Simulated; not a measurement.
# K2In2Te3, PBE with spin-orbit coupling: a self-consistent calculation at fixed positions

Program: an electronic-structure code (development build), plane waves with its own PAW datasets. The cell is a crystal's, with a point defect. It was generated, and needn't be a real material.

## Input

Lengths are in Å, energies in eV and positions fractional. Keys for the starting density, mixing and convergence are left out.

```yaml
crystal:
  lattice:
    - [-4.084149, 4.194689, 3.664845]
    - [4.057192, -4.185457, 3.622291]
    - [4.188952, 4.290261, -3.653989]
  atoms:
    - { symbol: K, position: [0.280527, 0.265123, 0.016966] }
    - { symbol: K, position: [0.781672, 0.757636, 0.022673] }
    - { symbol: In, position: [0.740387, 0.244848, 0.473804] }
    - { symbol: In, position: [0.226259, 0.709498, 0.479003] }
    - { symbol: Te, position: [0.279646, 0.75914, 0.131925] }
    - { symbol: Te, position: [0.852392, 0.661683, 0.500403] }
    - { symbol: Te, position: [0.641392, 0.145923, 0.82825] }
kpoints:
  mp_grid: { grid: [3, 4, 3], shift: [0.5, 0.5, 0.5] }
magnetization:
  noncollinear: true
  spin_orbit: true
scf:
  occupations: { method: fermi_dirac }
hamiltonian:
  pseudopotentials: { kind: paw_fr }
  xc: pbe
basis:
  ecutwfc: 420
```

## Result

- Free energy: -35225.3233 eV per cell, -5032.1890 eV per atom (its zero depends on the PAW datasets)
- Energy extrapolated to zero smearing: -35225.2696 eV per cell
- Valence electrons: 92
- k-points at the start of the run: 18
- Spin: spinor wavefunctions, with every site's spin moment under 0.01 μB

Electrons near each atom are the smooth valence density's integral over a sphere (radii in Å: K 1.40, In 1.40, Te 1.40). The spheres may overlap, only waves up to 11 Å⁻¹ are summed, and the values aren't ionic charges.

| Atom | Electrons |
|---|---|
| K 1 | 7.85 |
| K 2 | 7.84 |
| In 3 | 11.47 |
| In 4 | 11.62 |
| Te 5 | 14.19 |
| Te 6 | 14.35 |
| Te 7 | 14.15 |

Long-wave Fourier components of the smooth valence density, as its integral over the cell times exp(-iG·r), in electrons:

| h k l | d, Å | Re | Im |
|---|---|---|---|
| 0 0 1 | 5.988 | -5.05 | -3.07 |
| 1 -1 0 | 5.839 | -29.5 | -12.2 |
| 1 0 0 | 5.535 | -1.88 | 8.13 |
| 0 1 -1 | 5.520 | -5.72 | -14.1 |
| 1 0 -1 | 5.481 | 3.65 | -9.07 |
| 0 1 0 | 5.439 | -0.81 | 13.8 |
| 1 -1 1 | 4.242 | 14.7 | 9.04 |
| 1 -1 -1 | 4.122 | 11.7 | 9.97 |
| 1 1 -1 | 3.643 | 2.09 | 7.93 |
| 0 1 -2 | 3.378 | -29.3 | 7.93 |
| 1 0 1 | 3.375 | -25.5 | -15.9 |
| 1 0 -2 | 3.338 | 27.5 | 7.85 |
| 2 -1 0 | 3.331 | 20.4 | -0.81 |
| 0 1 1 | 3.323 | 24.9 | -0.02 |

This state isn't known to be the ground state.
